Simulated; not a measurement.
# Pd3B, r2SCAN: a self-consistent calculation at fixed positions

Program: an electronic-structure code (development build), plane waves with its own PAW datasets. The cell is a known structure type with other elements put in, then strained and with its atoms displaced. It was generated, and needn't be a real material.

## Input

Lengths are in Å, energies in eV and positions fractional. Keys for the starting density, mixing and convergence are left out.

```yaml
crystal:
  lattice:
    - [3.564038, 0.045571, 0.183368]
    - [0.045571, 3.728149, -0.032475]
    - [0.183368, -0.032475, 3.626039]
  atoms:
    - { symbol: Pd, position: [0.98193, 0.491599, 0.520366] }
    - { symbol: Pd, position: [0.460899, 0.008909, 0.503812] }
    - { symbol: Pd, position: [0.488444, 0.508718, 0.983987] }
    - { symbol: B, position: [0.990645, 0.96037, 0.040831] }
kpoints:
  mp_grid: { grid: [5, 5, 5], shift: [0.0, 0.0, 0.0] }
magnetization:
  spin_polarized: false
scf:
  occupations: { method: fermi_dirac }
  lower_state_search: "off"
hamiltonian:
  pseudopotentials: { kind: paw }
  xc: r2scan
basis:
  ecutwfc: 500
```

## Result

- Free energy: -21111.4560 eV per cell, -5277.8640 eV per atom (its zero depends on the PAW datasets)
- Energy extrapolated to zero smearing: -21111.4118 eV per cell
- Valence electrons: 57
- k-points at the start of the run: 63
- Spin: not polarised

Electrons near each atom are the smooth valence density's integral over a sphere (radii in Å: Pd 1.40, B 1.15). The spheres may overlap, only waves up to 11 Å⁻¹ are summed, and the values aren't ionic charges.

| Atom | Electrons |
|---|---|
| Pd 1 | 17.84 |
| Pd 2 | 17.73 |
| Pd 3 | 17.81 |
| B 4 | 2.40 |

Long-wave Fourier components of the smooth valence density, as its integral over the cell times exp(-iG·r), in electrons:

| h k l | d, Å | Re | Im |
|---|---|---|---|
| 0 1 0 | 3.727 | -11.8 | -0.29 |
| 0 0 1 | 3.611 | -11.6 | 2.90 |
| 1 0 0 | 3.549 | -11.1 | -2.56 |
| 1 0 1 | 2.671 | -9.66 | 0.45 |
| 0 1 -1 | 2.619 | -9.53 | 4.27 |
| 1 1 0 | 2.605 | -9.07 | -3.17 |
| 0 1 1 | 2.568 | -9.21 | -0.42 |
| 1 -1 0 | 2.537 | -8.76 | -2.48 |
| 1 0 -1 | 2.411 | -8.85 | 0.76 |
| 1 1 1 | 2.177 | 25.4 | 2.71 |
| 1 -1 1 | 2.166 | 24.8 | 3.37 |
| 1 1 -1 | 2.054 | 22.9 | 3.44 |
| 1 -1 -1 | 1.996 | 22.0 | 3.97 |
| 0 2 0 | 1.863 | 19.9 | -0.64 |

This state isn't known to be the ground state.
